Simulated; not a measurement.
# F6NaSrRb2, r2SCANh: a self-consistent calculation at fixed positions

Program: an electronic-structure code (development build), plane waves with its own PAW datasets. The cell is a known structure type with other elements put in, then strained and with its atoms displaced. It was generated, and needn't be a real material.

## Input

Lengths are in Å, energies in eV and positions fractional. Keys for the starting density, mixing and convergence are left out.

```yaml
crystal:
  lattice:
    - [-0.001915, 4.452882, 4.457266]
    - [4.452513, -0.00111, 4.456461]
    - [4.456124, 4.455689, -0.004722]
  atoms:
    - { symbol: F, position: [0.794578, 0.211311, 0.215152] }
    - { symbol: F, position: [0.232191, 0.780921, 0.196525] }
    - { symbol: F, position: [0.257403, 0.74742, 0.766329] }
    - { symbol: F, position: [0.734128, 0.227448, 0.78488] }
    - { symbol: F, position: [0.245037, 0.217719, 0.753652] }
    - { symbol: F, position: [0.766033, 0.764535, 0.224991] }
    - { symbol: Na, position: [0.463952, 0.498002, 0.533347] }
    - { symbol: Sr, position: [0.998558, 0.998744, 0.991164] }
    - { symbol: Rb, position: [0.22375, 0.269117, 0.252022] }
    - { symbol: Rb, position: [0.755813, 0.74359, 0.733153] }
kpoints:
  mp_grid: { grid: [2, 2, 2], shift: [0, 0, 0] }
magnetization:
  spin_polarized: false
scf:
  occupations: { method: fermi_dirac }
hamiltonian:
  pseudopotentials: { kind: paw }
  xc: r2scanh
basis:
  ecutwfc: 500
```

## Result

The hybrid ran on the mesh above. Its free energy and density were then corrected to a 4×4×4 mesh, by adding the change that an r2SCAN run showed between the two meshes.

- Free energy: -16464.7877 eV per cell, -1646.4788 eV per atom (its zero depends on the PAW datasets)
- Valence electrons: 79
- k-points at the start of the run: 8
- Spin: not polarised

Electrons near each atom are the smooth valence density's integral over a sphere (radii in Å: F 0.96, Na 1.40, Sr 1.40, Rb 1.40). The spheres may overlap, only waves up to 11 Å⁻¹ are summed, and the values aren't ionic charges.

| Atom | Electrons |
|---|---|
| F 1 | 6.75 |
| F 2 | 6.75 |
| F 3 | 6.73 |
| F 4 | 6.71 |
| F 5 | 6.74 |
| F 6 | 6.72 |
| Na 7 | 8.35 |
| Sr 8 | 9.10 |
| Rb 9 | 7.44 |
| Rb 10 | 7.44 |

Long-wave Fourier components of the smooth valence density, as its integral over the cell times exp(-iG·r), in electrons:

| h k l | d, Å | Re | Im |
|---|---|---|---|
| 0 0 1 | 5.150 | 5.82 | 2.45 |
| 1 0 0 | 5.146 | 3.46 | -1.88 |
| 0 1 0 | 5.145 | 4.08 | 0.25 |
| 1 1 1 | 5.143 | 5.20 | 0.79 |
| 1 1 0 | 4.459 | 14.9 | 1.92 |
| 0 1 1 | 4.455 | 15.5 | -1.45 |
| 1 0 1 | 4.455 | 15.8 | -3.73 |
| 1 0 -1 | 3.154 | 8.97 | 6.88 |
| 0 1 -1 | 3.153 | 10.5 | 2.30 |
| 1 1 2 | 3.151 | 10.6 | -0.71 |
| 2 1 1 | 3.150 | 9.47 | -1.58 |
| 1 2 1 | 3.150 | 10.1 | -1.03 |
| 1 -1 0 | 3.150 | 9.92 | 3.06 |
| 1 1 -1 | 2.690 | 1.97 | -2.88 |

This state isn't known to be the ground state.
